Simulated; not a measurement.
# O2Cs2Hg, a composed functional: a self-consistent calculation at fixed positions

Program: an electronic-structure code (development build), plane waves with its own PAW datasets. The cell is a known structure type with other elements put in, at an estimated volume. It was generated, and needn't be a real material.

## Input

Lengths are in Å, energies in eV and positions fractional. Keys for the starting density, mixing and convergence are left out.

```yaml
crystal:
  lattice:
    - [0.0, 4.141393, 0.0]
    - [4.141393, 0.0, 0.0]
    - [2.070696, 2.070696, -7.114572]
  atoms:
    - { symbol: O, position: [0.138, 0.138, 0.724] }
    - { symbol: O, position: [0.862, 0.862, 0.276] }
    - { symbol: Cs, position: [0.338, 0.338, 0.324] }
    - { symbol: Cs, position: [0.662, 0.662, 0.676] }
    - { symbol: Hg, position: [0.0, 0.0, 0.0] }
kpoints:
  mp_grid: { grid: [3, 3, 2], shift: [0, 0, 0] }
magnetization:
  spin_polarized: false
scf:
  occupations: { method: gaussian, width: 0.0447 }
hamiltonian:
  pseudopotentials: { kind: paw }
  xc:
    exchange: pbe
    correlation: pbe
    exx: { coeff: 0.125, omega: 0.154 }
basis:
  ecutwfc: 420
```

## Result

The hybrid ran on the mesh above. Its free energy and density were then corrected to a 5×5×3 mesh, by adding the change that a PBE run showed between the two meshes.

- Free energy: -26295.8441 eV per cell, -5259.1688 eV per atom (its zero depends on the PAW datasets)
- Valence electrons: 50
- k-points at the start of the run: 8
- Spin: not polarised

Electrons near each atom are the smooth valence density's integral over a sphere (radii in Å: O 0.95, Cs 1.40, Hg 1.40). The spheres may overlap, only waves up to 11 Å⁻¹ are summed, and the values aren't ionic charges.

| Atom | Electrons |
|---|---|
| O 1 | 5.63 |
| O 2 | 5.63 |
| Cs 3 | 6.74 |
| Cs 4 | 6.74 |
| Hg 5 | 18.92 |

Long-wave Fourier components of the smooth valence density, as its integral over the cell times exp(-iG·r), in electrons:

| h k l | d, Å | Re | Im |
|---|---|---|---|
| 0 0 1 | 7.115 | 9.69 | 0.00 |
| 0 1 0 | 3.976 | 16.9 | 0.00 |
| 0 1 1 | 3.976 | 16.9 | 0.00 |
| 1 0 0 | 3.976 | 16.9 | 0.00 |
| 1 0 1 | 3.976 | 16.9 | 0.00 |
| 0 0 2 | 3.557 | -0.54 | 0.00 |
| 0 1 2 | 3.120 | 11.3 | 0.00 |
| 1 0 2 | 3.120 | 11.3 | 0.00 |
| 0 1 -1 | 3.120 | 11.3 | 0.00 |
| 1 0 -1 | 3.120 | 11.3 | 0.00 |
| 1 1 1 | 2.928 | 26.8 | 0.00 |
| 1 -1 0 | 2.928 | 26.8 | 0.00 |
| 1 1 0 | 2.708 | 7.85 | 0.00 |
| 1 1 2 | 2.708 | 7.85 | 0.00 |

This state isn't known to be the ground state.
